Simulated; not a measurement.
# Bi2NdDyN4, PBE: a self-consistent calculation at fixed positions

Program: an electronic-structure code (development build), plane waves with its own PAW datasets. The cell is a known structure type with other elements put in, then strained and with its atoms displaced. It was generated, and needn't be a real material.

## Input

Lengths are in Å, energies in eV and positions fractional. Keys for the starting density, mixing and convergence are left out.

```yaml
crystal:
  lattice:
    - [3.980283, -0.030732, -0.018659]
    - [-0.030732, 3.801008, -0.068798]
    - [-0.045678, -0.168424, 9.839207]
  atoms:
    - { symbol: Bi, position: [0.488117, 0.48902, 0.732084] }
    - { symbol: Bi, position: [0.471266, 0.456639, 0.245965] }
    - { symbol: Nd, position: [0.989959, 0.996647, 0.488862] }
    - { symbol: Dy, position: [0.938099, 0.983512, 0.009353] }
    - { symbol: "N", position: [0.522812, 0.982122, 0.890148] }
    - { symbol: "N", position: [0.000184, 0.528994, 0.874375] }
    - { symbol: "N", position: [0.556268, 0.972635, 0.145228] }
    - { symbol: "N", position: [0.975917, 0.506603, 0.150777] }
kpoints:
  mp_grid: { grid: [5, 5, 2], shift: [0.5, 0.0, 0.5] }
magnetization:
  spin_polarized: false
scf:
  occupations: { method: fermi_dirac }
  lower_state_search: "off"
hamiltonian:
  pseudopotentials: { kind: paw }
  xc: pbe
basis:
  ecutwfc: 420
```

## Result

- Free energy: -44254.7583 eV per cell, -5531.8448 eV per atom (its zero depends on the PAW datasets)
- Energy extrapolated to zero smearing: -44254.1617 eV per cell
- Valence electrons: 84
- k-points at the start of the run: 25
- Spin: not polarised

Electrons near each atom are the smooth valence density's integral over a sphere (radii in Å: Bi 1.40, Nd 1.40, Dy 1.40, N 1.02). The spheres may overlap, only waves up to 11 Å⁻¹ are summed, and the values aren't ionic charges.

| Atom | Electrons |
|---|---|
| Bi 1 | 12.74 |
| Bi 2 | 13.07 |
| Nd 3 | 11.50 |
| Dy 4 | 18.52 |
| N 5 | 4.67 |
| N 6 | 4.61 |
| N 7 | 4.88 |
| N 8 | 4.78 |

Long-wave Fourier components of the smooth valence density, as its integral over the cell times exp(-iG·r), in electrons:

| h k l | d, Å | Re | Im |
|---|---|---|---|
| 0 0 1 | 9.834 | 17.9 | -3.32 |
| 0 0 2 | 4.917 | 2.12 | -3.36 |
| 1 0 0 | 3.980 | 2.88 | 6.29 |
| 0 1 0 | 3.799 | 3.80 | 0.43 |
| 1 0 -1 | 3.702 | 5.40 | 7.99 |
| 1 0 1 | 3.677 | 6.55 | 5.25 |
| 0 1 -1 | 3.587 | 9.39 | 4.42 |
| 0 1 1 | 3.502 | 5.70 | 0.89 |
| 0 0 3 | 3.278 | -3.01 | -0.13 |
| 1 0 -2 | 3.108 | 32.1 | 5.24 |
| 1 0 2 | 3.079 | 34.9 | 8.63 |
| 0 1 -2 | 3.059 | 36.1 | 2.48 |
| 0 1 2 | 2.956 | 34.3 | 5.34 |
| 1 -1 0 | 2.770 | 19.5 | 4.24 |

This state isn't known to be the ground state.
